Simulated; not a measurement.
# Hg2SeCl6, r2SCAN: a self-consistent calculation at fixed positions

Program: an electronic-structure code (development build), plane waves with its own PAW datasets. The cell is a crystal's, with a point defect. It was generated, and needn't be a real material.

## Input

Lengths are in Å, energies in eV and positions fractional. Keys for the starting density, mixing and convergence are left out.

```yaml
crystal:
  lattice:
    - [-0.088264, 4.973416, 4.874127]
    - [4.868335, -0.069997, 4.855859]
    - [4.969421, 5.056235, -0.171083]
  atoms:
    - { symbol: Hg, position: [0.250987, 0.256401, 0.237798] }
    - { symbol: Hg, position: [0.73829, 0.755, 0.749368] }
    - { symbol: Se, position: [0.999103, 0.993701, 0.006039] }
    - { symbol: Cl, position: [0.758146, 0.240667, 0.248142] }
    - { symbol: Cl, position: [0.239644, 0.755903, 0.238849] }
    - { symbol: Cl, position: [0.231152, 0.766622, 0.766333] }
    - { symbol: Cl, position: [0.753153, 0.231617, 0.770948] }
    - { symbol: Cl, position: [0.257491, 0.232525, 0.763187] }
    - { symbol: Cl, position: [0.752505, 0.774626, 0.234132] }
kpoints:
  mp_grid: { grid: [3, 3, 3], shift: [0.5, 0.0, 0.5] }
magnetization:
  spin_polarized: false
scf:
  occupations: { method: fermi_dirac }
  lower_state_search: "off"
hamiltonian:
  pseudopotentials: { kind: paw }
  xc: r2scan
basis:
  ecutwfc: 500
```

## Result

- Free energy: -39637.1392 eV per cell, -4404.1266 eV per atom (its zero depends on the PAW datasets)
- Energy extrapolated to zero smearing: -39637.0508 eV per cell
- Valence electrons: 98
- k-points at the start of the run: 14
- Spin: not polarised

Electrons near each atom are the smooth valence density's integral over a sphere (radii in Å: Hg 1.40, Se 1.40, Cl 1.28). The spheres may overlap, only waves up to 11 Å⁻¹ are summed, and the values aren't ionic charges.

| Atom | Electrons |
|---|---|
| Hg 1 | 18.28 |
| Hg 2 | 18.28 |
| Se 3 | 14.91 |
| Cl 4 | 6.13 |
| Cl 5 | 6.14 |
| Cl 6 | 6.17 |
| Cl 7 | 6.13 |
| Cl 8 | 6.12 |
| Cl 9 | 6.17 |

Long-wave Fourier components of the smooth valence density, as its integral over the cell times exp(-iG·r), in electrons:

| h k l | d, Å | Re | Im |
|---|---|---|---|
| 0 0 1 | 5.896 | 18.1 | -0.51 |
| 1 0 0 | 5.768 | 13.8 | 0.08 |
| 0 1 0 | 5.736 | 17.1 | 0.45 |
| 1 1 1 | 5.630 | 15.8 | 0.03 |
| 1 0 1 | 5.048 | -8.72 | -3.18 |
| 0 1 1 | 4.960 | -8.70 | 0.56 |
| 1 1 0 | 4.946 | -8.75 | 2.04 |
| 0 1 -1 | 3.588 | 31.6 | -1.38 |
| 1 0 -1 | 3.571 | 31.2 | 0.45 |
| 1 1 2 | 3.541 | 31.2 | 2.21 |
| 1 -1 0 | 3.535 | 31.1 | 1.14 |
| 2 1 1 | 3.480 | 30.8 | 2.34 |
| 1 2 1 | 3.438 | 30.9 | 2.20 |
| 1 0 2 | 3.072 | 9.78 | -0.81 |

This state isn't known to be the ground state.
